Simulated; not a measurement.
# Ni6Nd2, r2SCAN: a self-consistent calculation at fixed positions

Program: an electronic-structure code (development build), plane waves with its own PAW datasets. The cell is a known structure type with other elements put in, at an estimated volume. It was generated, and needn't be a real material.

## Input

Lengths are in Å, energies in eV and positions fractional. Keys for the starting density, mixing and convergence are left out.

```yaml
crystal:
  lattice:
    - [5.582409, 0.0, 0.0]
    - [0.0, 4.639272, 0.0]
    - [0.0, 0.0, 4.958018]
  atoms:
    - { symbol: Ni, position: [0.0, 0.5, 0.345] }
    - { symbol: Ni, position: [0.5, 0.0, 0.655] }
    - { symbol: Ni, position: [0.25, 0.0, 0.155] }
    - { symbol: Ni, position: [0.75, 0.0, 0.155] }
    - { symbol: Ni, position: [0.75, 0.5, 0.845] }
    - { symbol: Ni, position: [0.25, 0.5, 0.845] }
    - { symbol: Nd, position: [0.0, 0.0, 0.655] }
    - { symbol: Nd, position: [0.5, 0.5, 0.345] }
kpoints:
  mp_grid: { grid: [3, 4, 4], shift: [0.0, 0.0, 0.0] }
magnetization:
  spin_polarized: false
scf:
  occupations: { method: fermi_dirac, width: 0.0457 }
hamiltonian:
  pseudopotentials: { kind: paw }
  xc: r2scan
basis:
  ecutwfc: 500
```

## Result

- Free energy: -49756.1540 eV per cell, -6219.5193 eV per atom (its zero depends on the PAW datasets)
- Energy extrapolated to zero smearing: -49756.0288 eV per cell
- Valence electrons: 136
- k-points at the start of the run: 26 (the crystal's symmetry wasn't imposed)
- Spin: not polarised

Electrons near each atom are the smooth valence density's integral over a sphere (radii in Å: Ni 1.38, Nd 1.40). The spheres may overlap, only waves up to 11 Å⁻¹ are summed, and the values aren't ionic charges.

| Atom | Electrons |
|---|---|
| Ni 1 | 17.49 |
| Ni 2 | 17.49 |
| Ni 3 | 17.43 |
| Ni 4 | 17.43 |
| Ni 5 | 17.43 |
| Ni 6 | 17.43 |
| Nd 7 | 11.67 |
| Nd 8 | 11.67 |

Long-wave Fourier components of the smooth valence density, as the integral over the cell of the density times exp(-iG·r), in electrons:

| h k l | d, Å | Re | Im |
|---|---|---|---|
| 0 0 1 | 4.958 | 6.59 | 0.00 |
| 1 0 1 | 3.707 | 0.00 | -11.0 |
| 1 0 -1 | 3.707 | 0.00 | 11.0 |
| 1 1 0 | 3.568 | -13.5 | 0.00 |
| 1 -1 0 | 3.568 | -13.5 | 0.00 |
| 0 1 1 | 3.388 | 0.00 | -11.5 |
| 0 1 -1 | 3.388 | 0.00 | 11.5 |
| 1 1 1 | 2.896 | 8.12 | 0.00 |
| 1 1 -1 | 2.896 | 8.12 | 0.00 |
| 1 -1 1 | 2.896 | 8.12 | 0.00 |
| 1 -1 -1 | 2.896 | 8.12 | 0.00 |
| 2 0 0 | 2.791 | -14.4 | 0.00 |
| 0 0 2 | 2.479 | -30.6 | 0.00 |
| 2 0 1 | 2.432 | -46.1 | 0.00 |

This state isn't known to be the ground state. Spin polarisation was switched off, and a magnetic state may lie much lower.
